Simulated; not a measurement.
# Ho2Ni10, PBE +U: a self-consistent calculation at fixed positions

Program: an electronic-structure code (development build), plane waves with its own PAW datasets. The cell matches entry 1537728 of the Crystallography Open Database, at 1.030 times its volume per atom.

## Input

Lengths are in Å, energies in eV and positions fractional. Keys for the starting density, mixing and convergence are left out.

```yaml
crystal:
  lattice:
    - [9.83180917, 0.0, 0.0]
    - [-2.45795229, 4.25730266, 0.0]
    - [0.0, 0.0, 4.00585116]
  atoms:
    - { symbol: Ho, position: [0.0, 0.0, 0.0], spin: 4.0 }
    - { symbol: Ho, position: [0.5, 0.0, 0.0], spin: -4.0 }
    - { symbol: Ni, position: [0.16665, 0.6667, 0.0], spin: 2.0 }
    - { symbol: Ni, position: [0.66665, 0.6667, 0.0], spin: -2.0 }
    - { symbol: Ni, position: [0.3333, 0.3333, 0.0], spin: 2.0 }
    - { symbol: Ni, position: [0.8333, 0.3333, 0.0], spin: -2.0 }
    - { symbol: Ni, position: [0.25, 0.0, 0.5], spin: 2.0 }
    - { symbol: Ni, position: [0.75, 0.0, 0.5], spin: -2.0 }
    - { symbol: Ni, position: [0.25, 0.5, 0.5], spin: 2.0 }
    - { symbol: Ni, position: [0.75, 0.5, 0.5], spin: -2.0 }
    - { symbol: Ni, position: [0.0, 0.5, 0.5], spin: 2.0 }
    - { symbol: Ni, position: [0.5, 0.5, 0.5], spin: -2.0 }
kpoints:
  mp_grid: { grid: [2, 4, 5], shift: [0.5, 0.0, 0.5] }
magnetization:
  spin_polarized: true
scf:
  occupations: { method: fermi_dirac }
hamiltonian:
  pseudopotentials: { kind: paw }
  xc: pbe
  hubbard:
    projectors: all-electron-ortho-atomic
    sites:
      - { species: Ho, l: f, u_eff: 3.54 }
      - { species: Ni, l: d, u_eff: 5.02 }
basis:
  ecutwfc: 420
```

## Result

- Free energy: -81016.4780 eV per cell, -6751.3732 eV per atom (its zero depends on the PAW datasets)
- Energy extrapolated to zero smearing: -81016.3780 eV per cell
- Valence electrons: 222
- k-points at the start of the run: 20 (the crystal's symmetry wasn't imposed)
- Spin: collinear

Electrons near each atom are the smooth valence density's integral over a sphere (radii in Å: Ho 1.40, Ni 1.38). The spheres may overlap, only waves up to 11 Å⁻¹ are summed, and the values aren't ionic charges. The spin moments are the program's own, from other spheres that don't overlap.

| Atom | Electrons | Spin moment, μB |
|---|---|---|
| Ho 1 | 18.78 | 3.93 |
| Ho 2 | 18.78 | -3.93 |
| Ni 3 | 17.87 | 0.83 |
| Ni 4 | 17.87 | -0.83 |
| Ni 5 | 18.01 | 0.03 |
| Ni 6 | 18.01 | -0.03 |
| Ni 7 | 17.82 | 0.86 |
| Ni 8 | 17.82 | -0.86 |
| Ni 9 | 17.82 | 0.86 |
| Ni 10 | 17.82 | -0.86 |
| Ni 11 | 17.83 | 0.87 |
| Ni 12 | 17.83 | -0.87 |

Long-wave Fourier components of the smooth valence density, as its integral over the cell times exp(-iG·r), in electrons:

| h k l | d, Å | Re | Im |
|---|---|---|---|
| 0 1 0 | 4.257 | -29.6 | -0.15 |
| 2 0 0 | 4.257 | -29.7 | 0.13 |
| 2 -1 0 | 4.257 | -29.7 | -0.16 |
| 0 0 1 | 4.006 | 1.47 | 0.00 |
| 0 1 1 | 2.917 | 26.2 | -0.17 |
| 0 1 -1 | 2.917 | 26.2 | -0.17 |
| 2 0 1 | 2.917 | 26.2 | 0.16 |
| 2 0 -1 | 2.917 | 26.2 | 0.16 |
| 2 -1 1 | 2.917 | 26.1 | -0.18 |
| 2 -1 -1 | 2.917 | 26.1 | -0.18 |
| 2 1 0 | 2.458 | 47.1 | 0.01 |
| 2 -2 0 | 2.458 | 47.1 | 0.02 |
| 4 -1 0 | 2.458 | 47.1 | 0.03 |
| 0 2 0 | 2.129 | 63.5 | 0.15 |

A later search on this cell and these settings reached a lower state, so the state above isn't the ground state. An open f shell has many self-consistent states, and a run often ends in a higher one.
